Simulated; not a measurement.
# NBrH3, PBE: a self-consistent calculation at fixed positions

Program: an electronic-structure code (development build), plane waves with its own PAW datasets. The cell is a crystal's, with a point defect. It was generated, and needn't be a real material.

## Input

Lengths are in Å, energies in eV and positions fractional. Keys for the starting density, mixing and convergence are left out.

```yaml
crystal:
  lattice:
    - [3.90864, -0.010688, 0.036548]
    - [-0.010688, 4.110881, -0.008518]
    - [0.036548, -0.008518, 3.976902]
  atoms:
    - { symbol: "N", position: [0.013957, 0.007771, 0.997775] }
    - { symbol: Br, position: [0.475823, 0.491731, 0.498505] }
    - { symbol: H, position: [0.126157, 0.172516, 0.140034] }
    - { symbol: H, position: [0.82545, 0.850176, 0.137443] }
    - { symbol: H, position: [0.859179, 0.119528, 0.844391] }
kpoints:
  mp_grid: { grid: [5, 5, 5], shift: [0.0, 0.0, 0.5] }
magnetization:
  spin_polarized: false
scf:
  occupations: { method: gaussian, width: 0.0106 }
  lower_state_search: "off"
hamiltonian:
  pseudopotentials: { kind: paw }
  xc: pbe
basis:
  ecutwfc: 420
```

## Result

- Free energy: -3214.8295 eV per cell, -642.9659 eV per atom (its zero depends on the PAW datasets)
- Energy extrapolated to zero smearing: -3214.8293 eV per cell
- Valence electrons: 15
- k-points at the start of the run: 63
- Spin: not polarised

Electrons near each atom are the smooth valence density's integral over a sphere (radii in Å: N 1.02, Br 1.40, H 0.66). The spheres may overlap, only waves up to 11 Å⁻¹ are summed, and the values aren't ionic charges.

| Atom | Electrons |
|---|---|
| N 1 | 5.33 |
| Br 2 | 5.87 |
| H 3 | 1.01 |
| H 4 | 0.78 |
| H 5 | 1.02 |

Long-wave Fourier components of the smooth valence density, as its integral over the cell times exp(-iG·r), in electrons:

| h k l | d, Å | Re | Im |
|---|---|---|---|
| 0 1 0 | 4.111 | 1.03 | -0.92 |
| 0 0 1 | 3.976 | 1.12 | -0.43 |
| 1 0 0 | 3.908 | 1.14 | -0.38 |
| 0 1 -1 | 2.864 | 6.20 | -0.23 |
| 0 1 1 | 2.852 | 6.66 | -0.28 |
| 1 -1 0 | 2.840 | 6.77 | 0.86 |
| 1 1 0 | 2.825 | 5.85 | 0.09 |
| 1 0 1 | 2.813 | 6.01 | 0.26 |
| 1 0 -1 | 2.762 | 6.38 | 0.47 |
| 1 -1 1 | 2.329 | 1.51 | -0.48 |
| 1 1 1 | 2.314 | 1.26 | -0.02 |
| 1 -1 -1 | 2.293 | 1.82 | 0.78 |
| 1 1 -1 | 2.292 | 1.36 | -1.20 |
| 0 2 0 | 2.055 | 2.79 | -0.51 |

This state isn't known to be the ground state.
